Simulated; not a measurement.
# Ce2N2, PBE: a self-consistent calculation at fixed positions

Program: an electronic-structure code (development build), plane waves with its own PAW datasets. The cell is strained, with displaced atoms. It was generated, and needn't be a real material.

## Input

Lengths are in Å, energies in eV and positions fractional. Keys for the starting density, mixing and convergence are left out.

```yaml
crystal:
  lattice:
    - [-2.526061, -0.015551, 2.510409]
    - [2.557552, 0.042482, 2.5419]
    - [0.058033, 4.953694, 0.026931]
  atoms:
    - { symbol: Ce, position: [0.924106, 0.011783, 0.047677] }
    - { symbol: Ce, position: [0.457133, 0.549504, 0.460938] }
    - { symbol: "N", position: [0.960832, 0.979429, 0.476614] }
    - { symbol: "N", position: [0.53493, 0.462189, 0.984486] }
kpoints:
  mp_grid: { grid: [5, 5, 4], shift: [0.5, 0.0, 0.0] }
magnetization:
  spin_polarized: false
scf:
  occupations: { method: fermi_dirac }
  lower_state_search: "off"
hamiltonian:
  pseudopotentials: { kind: paw }
  xc: pbe
basis:
  ecutwfc: 420
```

## Result

- Free energy: -13923.7417 eV per cell, -3480.9354 eV per atom (its zero depends on the PAW datasets)
- Energy extrapolated to zero smearing: -13923.6474 eV per cell
- Valence electrons: 34
- k-points at the start of the run: 51
- Spin: not polarised

Electrons near each atom are the smooth valence density's integral over a sphere (radii in Å: Ce 1.40, N 1.02). The spheres may overlap, only waves up to 11 Å⁻¹ are summed, and the values aren't ionic charges.

| Atom | Electrons |
|---|---|
| Ce 1 | 9.77 |
| Ce 2 | 9.55 |
| N 3 | 4.92 |
| N 4 | 4.87 |

Long-wave Fourier components of the smooth valence density, as its integral over the cell times exp(-iG·r), in electrons:

| h k l | d, Å | Re | Im |
|---|---|---|---|
| 0 0 1 | 4.952 | -0.07 | -4.70 |
| 0 1 0 | 3.605 | 0.38 | 0.97 |
| 1 0 0 | 3.561 | -0.46 | 3.01 |
| 0 1 1 | 2.948 | 2.04 | -4.03 |
| 1 0 -1 | 2.903 | 0.81 | 3.89 |
| 0 1 -1 | 2.882 | 1.06 | -1.73 |
| 1 0 1 | 2.879 | 1.45 | 1.99 |
| 1 -1 0 | 2.541 | 11.2 | 2.48 |
| 1 1 0 | 2.526 | 11.9 | 2.27 |
| 0 0 2 | 2.476 | 10.8 | 1.16 |
| 1 -1 -1 | 2.282 | -1.09 | -0.28 |
| 1 1 1 | 2.260 | 0.35 | -1.22 |
| 1 1 -1 | 2.241 | -0.38 | 1.33 |
| 1 -1 1 | 2.240 | 0.56 | -2.68 |

This state isn't known to be the ground state.
